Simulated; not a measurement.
# Ru2F6, PBE: a self-consistent calculation at fixed positions

Program: an electronic-structure code (development build), plane waves with its own PAW datasets. The cell is disordered. It was generated, and needn't be a real material.

## Input

Lengths are in Å, energies in eV and positions fractional. Keys for the starting density, mixing and convergence are left out.

```yaml
crystal:
  lattice:
    - [4.508921, 0.801429, 0.367838]
    - [0.293516, 5.076311, 0.708899]
    - [-0.331415, 0.05905, 4.515333]
  atoms:
    - { symbol: Ru, position: [0.338628, 0.062952, 0.972609] }
    - { symbol: Ru, position: [0.584635, 0.634375, 0.541279] }
    - { symbol: F, position: [0.707385, 0.088231, 0.55528] }
    - { symbol: F, position: [0.966531, 0.518921, 0.973264] }
    - { symbol: F, position: [0.135948, 0.443945, 0.55864] }
    - { symbol: F, position: [0.606088, 0.416049, 0.077052] }
    - { symbol: F, position: [0.950584, 0.26662, 0.316988] }
    - { symbol: F, position: [0.04299, 0.806356, 0.698523] }
kpoints:
  mp_grid: { grid: [4, 4, 4], shift: [0.5, 0.5, 0.5] }
magnetization:
  spin_polarized: false
scf:
  occupations: { method: fermi_dirac }
  lower_state_search: "off"
hamiltonian:
  pseudopotentials: { kind: paw }
  xc: pbe
basis:
  ecutwfc: 420
```

## Result

- Free energy: -16585.2424 eV per cell, -2073.1553 eV per atom (its zero depends on the PAW datasets)
- Energy extrapolated to zero smearing: -16584.9770 eV per cell
- Valence electrons: 74
- k-points at the start of the run: 32
- Spin: not polarised

Electrons near each atom are the smooth valence density's integral over a sphere (radii in Å: Ru 1.40, F 0.96). The spheres may overlap, only waves up to 11 Å⁻¹ are summed, and the values aren't ionic charges.

| Atom | Electrons |
|---|---|
| Ru 1 | 14.25 |
| Ru 2 | 14.25 |
| F 3 | 6.55 |
| F 4 | 6.55 |
| F 5 | 6.58 |
| F 6 | 6.57 |
| F 7 | 6.55 |
| F 8 | 6.54 |

Long-wave Fourier components of the smooth valence density, as its integral over the cell times exp(-iG·r), in electrons:

| h k l | d, Å | Re | Im |
|---|---|---|---|
| 0 1 0 | 4.929 | -7.49 | -3.67 |
| 0 0 1 | 4.478 | -4.27 | 7.98 |
| 1 0 0 | 4.459 | -1.63 | 2.41 |
| 1 1 0 | 3.792 | -5.90 | -11.3 |
| 0 1 1 | 3.590 | -4.79 | -5.04 |
| 1 0 -1 | 3.201 | -5.42 | -11.3 |
| 1 0 1 | 3.119 | 2.84 | -9.21 |
| 0 1 -1 | 3.094 | 16.2 | -10.7 |
| 1 1 1 | 3.035 | -17.0 | -7.50 |
| 1 -1 0 | 2.970 | -3.21 | -4.83 |
| 1 1 -1 | 2.771 | 0.39 | -0.77 |
| 1 -1 -1 | 2.606 | -11.1 | -24.5 |
| 0 2 0 | 2.465 | 9.07 | -7.39 |
| 1 2 0 | 2.417 | -1.57 | 8.22 |

This state isn't known to be the ground state.
